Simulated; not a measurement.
# Cs2Sb2O4, a composed functional: a self-consistent calculation at fixed positions

Program: an electronic-structure code (development build), plane waves with its own PAW datasets. The cell is a known structure type with other elements put in, at an estimated volume, with no exact symmetry. It was generated, and needn't be a real material. It carries a charge of +2 e.

## Input

Lengths are in Å, energies in eV and positions fractional. Keys for the starting density, mixing and convergence are left out.

```yaml
crystal:
  lattice:
    - [3.88260776, 4.72477273, 0.02529355]
    - [3.88961518, -4.73058309, 0.0341534]
    - [2.79194962, 0.00217864, -4.56656747]
  atoms:
    - { symbol: Cs, position: [0.659599, 0.376547, 0.7464] }
    - { symbol: Cs, position: [0.359031, 0.661748, 0.229816] }
    - { symbol: Sb, position: [0.075396, 0.918748, 0.742245] }
    - { symbol: Sb, position: [0.934918, 0.091988, 0.247879] }
    - { symbol: O, position: [0.78479, 0.868523, 0.723804] }
    - { symbol: O, position: [0.129592, 0.219629, 0.813392] }
    - { symbol: O, position: [0.211681, 0.139479, 0.268883] }
    - { symbol: O, position: [0.861769, 0.775383, 0.242385] }
kpoints:
  mp_grid: { grid: [4, 4, 4], shift: [0.5, 0.5, 0.0] }
magnetization:
  spin_polarized: false
scf:
  occupations: { method: fermi_dirac }
  lower_state_search: "off"
hamiltonian:
  pseudopotentials: { kind: paw }
  xc: { exchange: { pbe: 0.61, slater: 0.39 }, correlation: pbe }
total_charge: 2
basis:
  ecutwfc: 420
```

## Result

- Free energy: -26222.5435 eV per cell, -3277.8179 eV per atom (its zero depends on the PAW datasets)
- Energy extrapolated to zero smearing: -26222.4962 eV per cell
- Valence electrons: 70
- k-points at the start of the run: 32
- Spin: not polarised

Electrons near each atom are the smooth valence density's integral over a sphere (radii in Å: Cs 1.40, Sb 1.40, O 0.95). The spheres may overlap, only waves up to 11 Å⁻¹ are summed, and the values aren't ionic charges.

| Atom | Electrons |
|---|---|
| Cs 1 | 6.65 |
| Cs 2 | 6.64 |
| Sb 3 | 13.55 |
| Sb 4 | 14.03 |
| O 5 | 5.71 |
| O 6 | 5.62 |
| O 7 | 5.79 |
| O 8 | 5.58 |

Long-wave Fourier components of the smooth valence density, as the integral over the cell of the density times exp(-iG·r), in electrons:

| h k l | d, Å | Re | Im |
|---|---|---|---|
| 0 1 0 | 5.452 | 22.3 | 0.14 |
| 1 0 0 | 5.440 | 24.6 | -0.09 |
| 1 -1 0 | 4.728 | 28.5 | 0.25 |
| 1 0 1 | 4.588 | -1.33 | -1.90 |
| 0 0 1 | 4.588 | 0.99 | -0.37 |
| 0 1 1 | 4.587 | -2.20 | -2.03 |
| 1 1 1 | 3.774 | -2.54 | -0.85 |
| 1 1 0 | 3.331 | 14.5 | -2.67 |
| 1 -1 1 | 3.296 | 13.5 | 1.47 |
| 1 -1 -1 | 3.289 | -13.0 | 1.89 |
| 0 1 -1 | 2.952 | 1.94 | -1.48 |
| 0 2 1 | 2.951 | -28.5 | 1.55 |
| 2 0 1 | 2.948 | 24.0 | -1.81 |
| 1 0 -1 | 2.948 | -0.05 | -1.25 |

This state isn't known to be the ground state.
